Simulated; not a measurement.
# Hg2Rb4Se4, PBE: a self-consistent calculation at fixed positions

Program: an electronic-structure code (development build), plane waves with its own PAW datasets. The cell is a known structure type with other elements put in, then strained and with its atoms displaced. It was generated, and needn't be a real material.

## Input

Lengths are in Å, energies in eV and positions fractional. Keys for the starting density, mixing and convergence are left out.

```yaml
crystal:
  lattice:
    - [8.014864, -0.064084, -0.023656]
    - [-0.080881, 10.386951, -0.073571]
    - [-0.013616, -0.033553, 4.552955]
  atoms:
    - { symbol: Hg, position: [0.530641, 0.491877, 0.972297] }
    - { symbol: Hg, position: [0.04506, 0.986239, 0.986847] }
    - { symbol: Rb, position: [0.373552, 0.841929, 0.55053] }
    - { symbol: Rb, position: [0.568561, 0.174318, 0.446483] }
    - { symbol: Rb, position: [0.909945, 0.661031, 0.447971] }
    - { symbol: Rb, position: [0.140551, 0.355489, 0.485636] }
    - { symbol: Se, position: [0.200832, 0.590707, 0.000219] }
    - { symbol: Se, position: [0.785608, 0.376315, 0.998482] }
    - { symbol: Se, position: [0.766864, 0.908286, 0.004868] }
    - { symbol: Se, position: [0.242091, 0.09826, 0.966578] }
kpoints:
  mp_grid: { grid: [3, 2, 4], shift: [0.5, 0.5, 0.0] }
magnetization:
  spin_polarized: false
scf:
  occupations: { method: fermi_dirac }
  lower_state_search: "off"
hamiltonian:
  pseudopotentials: { kind: paw }
  xc: pbe
basis:
  ecutwfc: 420
```

## Result

- Free energy: -62577.1335 eV per cell, -6257.7133 eV per atom (its zero depends on the PAW datasets)
- Energy extrapolated to zero smearing: -62577.1301 eV per cell
- Valence electrons: 140
- k-points at the start of the run: 12
- Spin: not polarised

Electrons near each atom are the smooth valence density's integral over a sphere (radii in Å: Hg 1.40, Rb 1.40, Se 1.40). The spheres may overlap, only waves up to 11 Å⁻¹ are summed, and the values aren't ionic charges.

| Atom | Electrons |
|---|---|
| Hg 1 | 18.57 |
| Hg 2 | 19.32 |
| Rb 3 | 7.44 |
| Rb 4 | 7.45 |
| Rb 5 | 7.46 |
| Rb 6 | 7.46 |
| Se 7 | 14.88 |
| Se 8 | 15.01 |
| Se 9 | 15.08 |
| Se 10 | 16.07 |

Long-wave Fourier components of the smooth valence density, as its integral over the cell times exp(-iG·r), in electrons:

| h k l | d, Å | Re | Im |
|---|---|---|---|
| 0 1 0 | 10.385 | 0.36 | -2.24 |
| 1 0 0 | 8.014 | 8.99 | -5.44 |
| 1 -1 0 | 6.394 | 17.2 | -12.5 |
| 1 1 0 | 6.296 | 19.3 | -0.30 |
| 0 2 0 | 5.193 | 38.7 | 6.54 |
| 0 0 1 | 4.553 | 61.8 | 3.99 |
| 1 -2 0 | 4.390 | 39.3 | -6.20 |
| 1 2 0 | 4.327 | -31.7 | -4.69 |
| 0 1 -1 | 4.192 | 2.28 | -3.48 |
| 0 1 1 | 4.147 | 2.02 | 0.18 |
| 2 0 0 | 4.007 | -16.2 | -13.3 |
| 1 0 -1 | 3.969 | 3.57 | 4.74 |
| 1 0 1 | 3.948 | 14.2 | -0.48 |
| 2 -1 0 | 3.758 | 6.41 | 0.01 |

This state isn't known to be the ground state.
